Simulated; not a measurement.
# F8Ba2Cu2, PBE: a self-consistent calculation at fixed positions

Program: an electronic-structure code (development build), plane waves with its own PAW datasets. The cell is a slab in vacuum. It was generated, and needn't be a real material.

## Input

Lengths are in Å, energies in eV and positions fractional. Keys for the starting density, mixing and convergence are left out.

```yaml
crystal:
  lattice:
    - [5.57649, 0.0, 0.0]
    - [-0.105397, 4.531139, 0.0]
    - [0.0, 0.0, 19.127439]
  atoms:
    - { symbol: F, position: [0.946169, 0.295569, 0.289441] }
    - { symbol: F, position: [0.422657, 0.326767, 0.211182] }
    - { symbol: F, position: [0.665899, 0.831405, 0.259285] }
    - { symbol: F, position: [0.135582, 0.772253, 0.226332] }
    - { symbol: F, position: [0.758862, 0.331067, 0.04714] }
    - { symbol: F, position: [0.254551, 0.841981, 0.104238] }
    - { symbol: F, position: [0.277079, 0.384089, 0.018406] }
    - { symbol: F, position: [0.755805, 0.849255, 0.128497] }
    - { symbol: Ba, position: [0.996649, 0.390292, 0.151475] }
    - { symbol: Ba, position: [0.486083, 0.255275, 0.362162] }
    - { symbol: Cu, position: [0.969016, 0.795196, 0.32413] }
    - { symbol: Cu, position: [0.427299, 0.831225, 0.177948] }
kpoints:
  mp_grid: { grid: [3, 4, 1], shift: [0.0, 0.5, 0.0] }
magnetization:
  spin_polarized: false
scf:
  occupations: { method: methfessel_paxton, width: 0.0349 }
  lower_state_search: "off"
hamiltonian:
  pseudopotentials: { kind: paw }
  xc: pbe
basis:
  ecutwfc: 420
```

## Result

- Free energy: -31613.9644 eV per cell, -2634.4970 eV per atom (its zero depends on the PAW datasets)
- Energy extrapolated to zero smearing: -31613.9639 eV per cell
- Valence electrons: 114
- k-points at the start of the run: 6
- Spin: not polarised

Electrons near each atom are the smooth valence density's integral over a sphere (radii in Å: F 0.96, Ba 1.40, Cu 1.40). The spheres may overlap, only waves up to 11 Å⁻¹ are summed, and the values aren't ionic charges.

| Atom | Electrons |
|---|---|
| F 1 | 6.61 |
| F 2 | 6.66 |
| F 3 | 6.66 |
| F 4 | 6.73 |
| F 5 | 6.47 |
| F 6 | 6.69 |
| F 7 | 6.37 |
| F 8 | 6.62 |
| Ba 9 | 7.45 |
| Ba 10 | 7.25 |
| Cu 11 | 18.14 |
| Cu 12 | 19.16 |

Long-wave Fourier components of the smooth valence density, as the integral over the cell of the density times exp(-iG·r), in electrons:

| h k l | d, Å | Re | Im |
|---|---|---|---|
| 0 0 1 | 19.127 | 24.1 | -88.4 |
| 0 0 2 | 9.564 | -38.2 | -19.4 |
| 0 0 3 | 6.376 | 0.87 | 5.56 |
| 1 0 0 | 5.575 | 2.61 | -4.60 |
| 1 0 1 | 5.352 | -11.4 | -10.7 |
| 1 0 -1 | 5.352 | -6.89 | -4.18 |
| 1 0 2 | 4.816 | -13.4 | 17.0 |
| 1 0 -2 | 4.816 | 6.33 | -17.4 |
| 0 0 4 | 4.782 | -4.58 | -7.31 |
| 0 1 0 | 4.531 | 6.54 | 21.5 |
| 0 1 1 | 4.409 | 21.1 | -10.6 |
| 0 1 -1 | 4.409 | -28.5 | 9.77 |
| 1 0 3 | 4.197 | 26.0 | 13.5 |
| 1 0 -3 | 4.197 | 22.9 | 10.1 |

This state isn't known to be the ground state.
